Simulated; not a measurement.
# O6BaTbMoMn, PBE: a self-consistent calculation at fixed positions

Program: an electronic-structure code (development build), plane waves with its own PAW datasets. The cell is a crystal's, with a point defect. It was generated, and needn't be a real material.

## Input

Lengths are in Å, energies in eV and positions fractional. Keys for the starting density, mixing and convergence are left out.

```yaml
crystal:
  lattice:
    - [0.005401, 4.096019, 4.07328]
    - [3.911517, 0.017332, 4.061349]
    - [3.829532, 4.002103, 0.099317]
  atoms:
    - { symbol: O, position: [0.716602, 0.295698, 0.255223] }
    - { symbol: O, position: [0.236749, 0.771872, 0.261435] }
    - { symbol: O, position: [0.220211, 0.788481, 0.724731] }
    - { symbol: O, position: [0.782782, 0.245759, 0.711178] }
    - { symbol: O, position: [0.247236, 0.264382, 0.730975] }
    - { symbol: O, position: [0.726509, 0.745772, 0.259348] }
    - { symbol: Ba, position: [0.283507, 0.159442, 0.27521] }
    - { symbol: Tb, position: [0.693119, 0.766706, 0.795115] }
    - { symbol: Mo, position: [0.49689, 0.499893, 0.487151] }
    - { symbol: Mn, position: [0.980136, 0.018216, 0.99851] }
kpoints:
  mp_grid: { grid: [4, 4, 4], shift: [0.0, 0.0, 0.5] }
magnetization:
  spin_polarized: false
scf:
  occupations: { method: fermi_dirac }
  lower_state_search: "off"
hamiltonian:
  pseudopotentials: { kind: paw }
  xc: pbe
basis:
  ecutwfc: 420
```

## Result

- Free energy: -28152.8918 eV per cell, -2815.2892 eV per atom (its zero depends on the PAW datasets)
- Energy extrapolated to zero smearing: -28152.3950 eV per cell
- Valence electrons: 94
- k-points at the start of the run: 32
- Spin: not polarised

Electrons near each atom are the smooth valence density's integral over a sphere (radii in Å: O 0.95, Ba 1.40, Tb 1.40, Mo 1.40, Mn 1.40). The spheres may overlap, only waves up to 11 Å⁻¹ are summed, and the values aren't ionic charges.

| Atom | Electrons |
|---|---|
| O 1 | 5.89 |
| O 2 | 5.73 |
| O 3 | 5.73 |
| O 4 | 5.68 |
| O 5 | 5.70 |
| O 6 | 5.74 |
| Ba 7 | 7.64 |
| Tb 8 | 16.75 |
| Mo 9 | 14.07 |
| Mn 10 | 14.95 |

Long-wave Fourier components of the smooth valence density, as its integral over the cell times exp(-iG·r), in electrons:

| h k l | d, Å | Re | Im |
|---|---|---|---|
| 1 1 1 | 4.632 | -2.07 | -9.51 |
| 1 0 0 | 4.623 | -3.73 | 8.97 |
| 0 1 0 | 4.610 | 6.94 | 8.24 |
| 0 0 1 | 4.482 | 1.77 | 7.28 |
| 1 0 1 | 4.039 | 12.2 | 7.05 |
| 1 1 0 | 4.016 | 13.2 | -7.45 |
| 0 1 1 | 3.867 | 13.8 | 5.02 |
| 2 1 1 | 2.888 | 22.4 | 7.03 |
| 1 -1 0 | 2.821 | 21.3 | 2.50 |
| 1 2 1 | 2.817 | 21.8 | 1.48 |
| 0 1 -1 | 2.809 | 21.2 | 1.16 |
| 1 1 2 | 2.766 | 21.9 | -1.73 |
| 1 0 -1 | 2.754 | 19.6 | 4.30 |
| 2 0 1 | 2.451 | 7.20 | -5.35 |

This state isn't known to be the ground state.
